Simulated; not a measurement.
# Ag2P2Eu2, r2SCAN: a self-consistent calculation at fixed positions

Program: an electronic-structure code (development build), plane waves with its own PAW datasets. The cell is strained, with displaced atoms. It was generated, and needn't be a real material.

## Input

Lengths are in Å, energies in eV and positions fractional. Keys for the starting density, mixing and convergence are left out.

```yaml
crystal:
  lattice:
    - [2.221523, 3.71106, -0.040512]
    - [-2.190884, 3.693371, -0.001972]
    - [-0.070653, -0.044966, 8.066901]
  atoms:
    - { symbol: Ag, position: [0.366139, 0.295457, 0.748399] }
    - { symbol: Ag, position: [0.681982, 0.617486, 0.22763] }
    - { symbol: P, position: [0.320786, 0.35693, 0.246644] }
    - { symbol: P, position: [0.672718, 0.612781, 0.769237] }
    - { symbol: Eu, position: [0.032428, 0.959766, 0.967637] }
    - { symbol: Eu, position: [0.011844, 0.018407, 0.545195] }
kpoints:
  mp_grid: { grid: [5, 5, 3], shift: [0.0, 0.5, 0.0] }
magnetization:
  spin_polarized: false
scf:
  occupations: { method: fermi_dirac }
  lower_state_search: standard
hamiltonian:
  pseudopotentials: { kind: paw }
  xc: r2scan
basis:
  ecutwfc: 500
```

## Result

- Free energy: -34275.6989 eV per cell, -5712.6165 eV per atom (its zero depends on the PAW datasets)
- Energy extrapolated to zero smearing: -34275.5442 eV per cell
- Valence electrons: 82
- k-points at the start of the run: 38
- Spin: not polarised

Electrons near each atom are the smooth valence density's integral over a sphere (radii in Å: Ag 1.40, P 1.39, Eu 1.40). The spheres may overlap, only waves up to 11 Å⁻¹ are summed, and the values aren't ionic charges.

| Atom | Electrons |
|---|---|
| Ag 1 | 18.42 |
| Ag 2 | 18.27 |
| P 3 | 4.56 |
| P 4 | 4.79 |
| Eu 5 | 14.77 |
| Eu 6 | 14.76 |

Long-wave Fourier components of the smooth valence density, as its integral over the cell times exp(-iG·r), in electrons:

| h k l | d, Å | Re | Im |
|---|---|---|---|
| 0 0 1 | 8.066 | 3.26 | 7.49 |
| 0 0 2 | 4.033 | -14.1 | -5.61 |
| 1 0 0 | 3.803 | 4.58 | -0.83 |
| 0 1 0 | 3.777 | 3.91 | -2.97 |
| 1 1 0 | 3.702 | 8.73 | -3.34 |
| 1 0 -1 | 3.468 | -20.1 | -0.87 |
| 0 1 1 | 3.433 | 17.2 | 16.5 |
| 1 0 1 | 3.413 | 18.3 | 2.28 |
| 0 1 -1 | 3.408 | -20.5 | -5.58 |
| 1 1 -1 | 3.379 | 19.5 | -2.30 |
| 1 1 1 | 3.350 | -19.8 | 2.78 |
| 1 0 -2 | 2.796 | 26.9 | -3.79 |
| 0 1 2 | 2.769 | 29.4 | 6.03 |
| 0 1 -2 | 2.744 | 28.6 | 4.12 |

This state isn't known to be the ground state.
